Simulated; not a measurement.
# Rh2Pb4, revPBE: a self-consistent calculation at fixed positions

Program: an electronic-structure code (development build), plane waves with its own PAW datasets. The cell matches entry 1524519 of the Crystallography Open Database, at 1.023 times its volume per atom.

## Input

Lengths are in Å, energies in eV and positions fractional. Keys for the starting density, mixing and convergence are left out.

```yaml
crystal:
  lattice:
    - [-3.362817, 3.362817, 2.938056]
    - [3.362817, -3.362817, 2.938056]
    - [3.362817, 3.362817, -2.938056]
  atoms:
    - { symbol: Rh, position: [0.25, 0.25, 0.0] }
    - { symbol: Rh, position: [0.75, 0.75, 0.0] }
    - { symbol: Pb, position: [0.666, 0.166, 0.832] }
    - { symbol: Pb, position: [0.166, 0.334, 0.5] }
    - { symbol: Pb, position: [0.334, 0.834, 0.168] }
    - { symbol: Pb, position: [0.834, 0.666, 0.5] }
kpoints:
  mp_grid: { grid: [4, 4, 4], shift: [0.0, 0.0, 0.0] }
magnetization:
  spin_polarized: false
scf:
  occupations: { method: fermi_dirac }
  lower_state_search: "off"
hamiltonian:
  pseudopotentials: { kind: paw }
  xc: revpbe
basis:
  ecutwfc: 420
```

## Result

- Free energy: -60485.7833 eV per cell, -10080.9639 eV per atom (its zero depends on the PAW datasets)
- Energy extrapolated to zero smearing: -60485.7397 eV per cell
- Valence electrons: 90
- k-points at the start of the run: 13
- Spin: not polarised

Electrons near each atom are the smooth valence density's integral over a sphere (radii in Å: Rh 1.40, Pb 1.40). The spheres may overlap, only waves up to 11 Å⁻¹ are summed, and the values aren't ionic charges.

| Atom | Electrons |
|---|---|
| Rh 1 | 16.22 |
| Rh 2 | 16.22 |
| Pb 3 | 12.07 |
| Pb 4 | 12.07 |
| Pb 5 | 12.07 |
| Pb 6 | 12.07 |

Long-wave Fourier components of the smooth valence density, as its integral over the cell times exp(-iG·r), in electrons:

| h k l | d, Å | Re | Im |
|---|---|---|---|
| 0 0 1 | 4.756 | 17.3 | 0.00 |
| 1 -1 0 | 4.756 | 17.3 | 0.00 |
| 1 -1 -1 | 3.363 | 7.07 | 0.00 |
| 1 -1 1 | 3.363 | 7.07 | 0.00 |
| 1 1 -1 | 2.938 | 8.15 | 0.00 |
| 0 1 1 | 2.677 | 19.8 | 0.00 |
| 0 1 -2 | 2.677 | -19.8 | 0.00 |
| 1 0 1 | 2.677 | -19.8 | 0.00 |
| 1 0 -2 | 2.677 | 19.8 | 0.00 |
| 1 -2 0 | 2.677 | -19.8 | 0.00 |
| 1 -2 1 | 2.677 | 19.8 | 0.00 |
| 2 -1 0 | 2.677 | 19.8 | 0.00 |
| 2 -1 -1 | 2.677 | -19.8 | 0.00 |
| 0 2 -1 | 2.499 | -24.1 | 0.00 |

This state isn't known to be the ground state.
